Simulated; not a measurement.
# RhAgO2, HSE06: a self-consistent calculation at fixed positions

Program: an electronic-structure code (development build), plane waves with its own PAW datasets. The cell is a known structure type with other elements put in, then strained and with its atoms displaced. It was generated, and needn't be a real material.

## Input

Lengths are in Å, energies in eV and positions fractional. Keys for the starting density, mixing and convergence are left out.

```yaml
crystal:
  lattice:
    - [3.287435, 0.064567, -0.034943]
    - [-1.587801, 2.90127, -0.015133]
    - [-0.102297, -2.025751, 5.844914]
  atoms:
    - { symbol: Rh, position: [0.465535, 0.985854, 0.484374] }
    - { symbol: Ag, position: [0.996218, 0.990794, 0.992547] }
    - { symbol: O, position: [0.160856, 0.21158, 0.33888] }
    - { symbol: O, position: [0.836521, 0.769742, 0.678563] }
kpoints:
  mp_grid: { grid: [4, 5, 2], shift: [0, 0, 0] }
magnetization:
  spin_polarized: false
scf:
  occupations: { method: fermi_dirac, width: 0.0783 }
hamiltonian:
  pseudopotentials: { kind: paw }
  xc: hse06
basis:
  ecutwfc: 420
```

## Result

The hybrid ran on the mesh above. Its free energy and density were then corrected to a 6×6×3 mesh, by adding the change that a PBE run showed between the two meshes.

- Free energy: -15128.6159 eV per cell, -3782.1540 eV per atom (its zero depends on the PAW datasets)
- Valence electrons: 48
- k-points at the start of the run: 22
- Spin: not polarised

Electrons near each atom are the smooth valence density's integral over a sphere (radii in Å: Rh 1.40, Ag 1.40, O 0.95). The spheres may overlap, only waves up to 11 Å⁻¹ are summed, and the values aren't ionic charges.

| Atom | Electrons |
|---|---|
| Rh 1 | 16.28 |
| Ag 2 | 18.50 |
| O 3 | 5.75 |
| O 4 | 5.70 |

Long-wave Fourier components of the smooth valence density, as its integral over the cell times exp(-iG·r), in electrons:

| h k l | d, Å | Re | Im |
|---|---|---|---|
| 0 0 1 | 5.821 | -3.21 | -0.33 |
| 0 0 2 | 2.910 | 17.8 | 3.64 |
| 0 1 -1 | 2.902 | 8.65 | 1.00 |
| 1 0 0 | 2.860 | 6.75 | -1.86 |
| 1 0 -1 | 2.789 | 25.9 | 1.16 |
| 1 -1 0 | 2.787 | 9.87 | -2.06 |
| 0 1 0 | 2.760 | 23.2 | 1.66 |
| 1 -1 1 | 2.678 | 19.8 | 2.37 |
| 0 1 -2 | 2.459 | 12.5 | -2.51 |
| 1 0 1 | 2.391 | 11.1 | 3.70 |
| 1 -1 -1 | 2.377 | 13.1 | -0.59 |
| 1 0 -2 | 2.271 | -5.06 | -1.65 |
| 0 1 1 | 2.221 | -4.48 | -0.48 |
| 1 -1 2 | 2.186 | -3.04 | -0.97 |

This state isn't known to be the ground state.
